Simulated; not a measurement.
# Ca4Te4, PBE0: a self-consistent calculation at fixed positions

Program: an electronic-structure code (development build), plane waves with its own PAW datasets. The cell is strained, with displaced atoms. It was generated, and needn't be a real material.

## Input

Lengths are in Å, energies in eV and positions fractional. Keys for the starting density, mixing and convergence are left out.

```yaml
crystal:
  lattice:
    - [-3.263282, -0.160829, 3.151379]
    - [3.088437, -6.850537, 3.298193]
    - [3.271783, 6.712224, 2.838222]
  atoms:
    - { symbol: Ca, position: [0.991565, 0.995095, 0.985837] }
    - { symbol: Ca, position: [0.010817, 0.496243, 0.492851] }
    - { symbol: Ca, position: [0.521556, 0.999898, 0.508999] }
    - { symbol: Ca, position: [0.480335, 0.506731, 0.99441] }
    - { symbol: Te, position: [0.994529, 0.237464, 0.738806] }
    - { symbol: Te, position: [0.990737, 0.764874, 0.260006] }
    - { symbol: Te, position: [0.51756, 0.257791, 0.25267] }
    - { symbol: Te, position: [0.526055, 0.738284, 0.741555] }
kpoints:
  mp_grid: { grid: [2, 1, 2], shift: [0, 0, 0] }
magnetization:
  spin_polarized: false
scf:
  occupations: { method: cold, width: 0.0845 }
hamiltonian:
  pseudopotentials: { kind: paw }
  xc: pbe0
basis:
  ecutwfc: 420
```

## Result

The hybrid ran on the mesh above. Its free energy and density were then corrected to a 4×3×3 mesh, by adding the change that a PBE run showed between the two meshes.

- Free energy: -35219.6877 eV per cell, -4402.4610 eV per atom (its zero depends on the PAW datasets)
- Valence electrons: 104
- k-points at the start of the run: 4
- Spin: not polarised

Electrons near each atom are the smooth valence density's integral over a sphere (radii in Å: Ca 1.40, Te 1.40). The spheres may overlap, only waves up to 11 Å⁻¹ are summed, and the values aren't ionic charges.

| Atom | Electrons |
|---|---|
| Ca 1 | 8.31 |
| Ca 2 | 8.34 |
| Ca 3 | 8.37 |
| Ca 4 | 8.29 |
| Te 5 | 14.25 |
| Te 6 | 14.23 |
| Te 7 | 14.22 |
| Te 8 | 14.25 |

Long-wave Fourier components of the smooth valence density, as the integral over the cell of the density times exp(-iG·r), in electrons:

| h k l | d, Å | Re | Im |
|---|---|---|---|
| 0 1 0 | 7.505 | 0.74 | 0.38 |
| 0 0 1 | 7.289 | -2.99 | 1.10 |
| 0 1 -1 | 6.766 | 0.02 | -0.37 |
| 1 0 0 | 4.526 | 0.31 | 4.59 |
| 0 1 1 | 4.415 | -0.22 | 0.97 |
| 0 2 -1 | 4.070 | -4.66 | -1.38 |
| 1 0 -1 | 3.968 | -0.35 | -0.91 |
| 0 1 -2 | 3.966 | 0.85 | 0.97 |
| 1 1 -1 | 3.889 | -19.2 | 1.63 |
| 1 1 0 | 3.888 | 2.48 | 2.26 |
| 1 -1 0 | 3.863 | 4.21 | 2.59 |
| 0 2 0 | 3.752 | -18.4 | -0.06 |
| 1 0 1 | 3.733 | -1.14 | -1.28 |
| 1 -1 1 | 3.646 | -18.4 | 2.09 |

This state isn't known to be the ground state.
